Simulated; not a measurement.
# S4TiInCd, PBEsol: a self-consistent calculation at fixed positions

Program: an electronic-structure code (development build), plane waves with its own PAW datasets. The cell is a known structure type with other elements put in, at an estimated volume. It was generated, and needn't be a real material.

## Input

Lengths are in Å, energies in eV and positions fractional. Keys for the starting density, mixing and convergence are left out.

```yaml
crystal:
  lattice:
    - [3.92088146, 0.0, 0.0]
    - [-1.96044023, 3.39558341, 0.0]
    - [0.0, 0.0, 12.74411561]
  atoms:
    - { symbol: S, position: [0.0, 0.0, 0.342] }
    - { symbol: S, position: [0.3333, 0.6667, 0.102] }
    - { symbol: Ti, position: [0.3333, 0.6667, 0.286] }
    - { symbol: In, position: [0.3333, 0.6667, 0.804] }
    - { symbol: Cd, position: [0.0, 0.0, 0.537] }
    - { symbol: S, position: [0.6667, 0.3333, 0.923] }
    - { symbol: S, position: [0.3333, 0.6667, 0.611] }
kpoints:
  mp_grid: { grid: [5, 5, 2], shift: [0.0, 0.0, 0.0] }
magnetization:
  spin_polarized: false
scf:
  occupations: { method: gaussian, width: 0.0333 }
  lower_state_search: "off"
hamiltonian:
  pseudopotentials: { kind: paw }
  xc: pbesol
basis:
  ecutwfc: 420
```

## Result

- Free energy: -19725.8179 eV per cell, -2817.9740 eV per atom (its zero depends on the PAW datasets)
- Energy extrapolated to zero smearing: -19725.8152 eV per cell
- Valence electrons: 69
- k-points at the start of the run: 18
- Spin: not polarised

Electrons near each atom are the smooth valence density's integral over a sphere (radii in Å: S 1.32, Ti 1.40, In 1.40, Cd 1.40). The spheres may overlap, only waves up to 11 Å⁻¹ are summed, and the values aren't ionic charges.

| Atom | Electrons |
|---|---|
| S 1 | 5.54 |
| S 2 | 5.04 |
| Ti 3 | 11.01 |
| In 4 | 11.37 |
| Cd 5 | 18.92 |
| S 6 | 5.03 |
| S 7 | 5.46 |

Long-wave Fourier components of the smooth valence density, as its integral over the cell times exp(-iG·r), in electrons:

| h k l | d, Å | Re | Im |
|---|---|---|---|
| 0 0 1 | 12.744 | -15.1 | 3.05 |
| 0 0 2 | 6.372 | 1.14 | 2.34 |
| 0 0 3 | 4.248 | -9.95 | 15.3 |
| 0 1 0 | 3.396 | 4.86 | 16.8 |
| 1 0 0 | 3.396 | 4.86 | -16.8 |
| 1 -1 0 | 3.396 | 4.84 | 16.8 |
| 0 1 1 | 3.281 | -16.2 | -1.48 |
| 0 1 -1 | 3.281 | -18.3 | -1.29 |
| 1 0 1 | 3.281 | -18.3 | 1.29 |
| 1 0 -1 | 3.281 | -16.2 | 1.48 |
| 1 -1 1 | 3.281 | -16.2 | -1.48 |
| 1 -1 -1 | 3.281 | -18.3 | -1.29 |
| 0 0 4 | 3.186 | 6.31 | -26.9 |
| 0 1 2 | 2.997 | 15.3 | -17.0 |

This state isn't known to be the ground state.
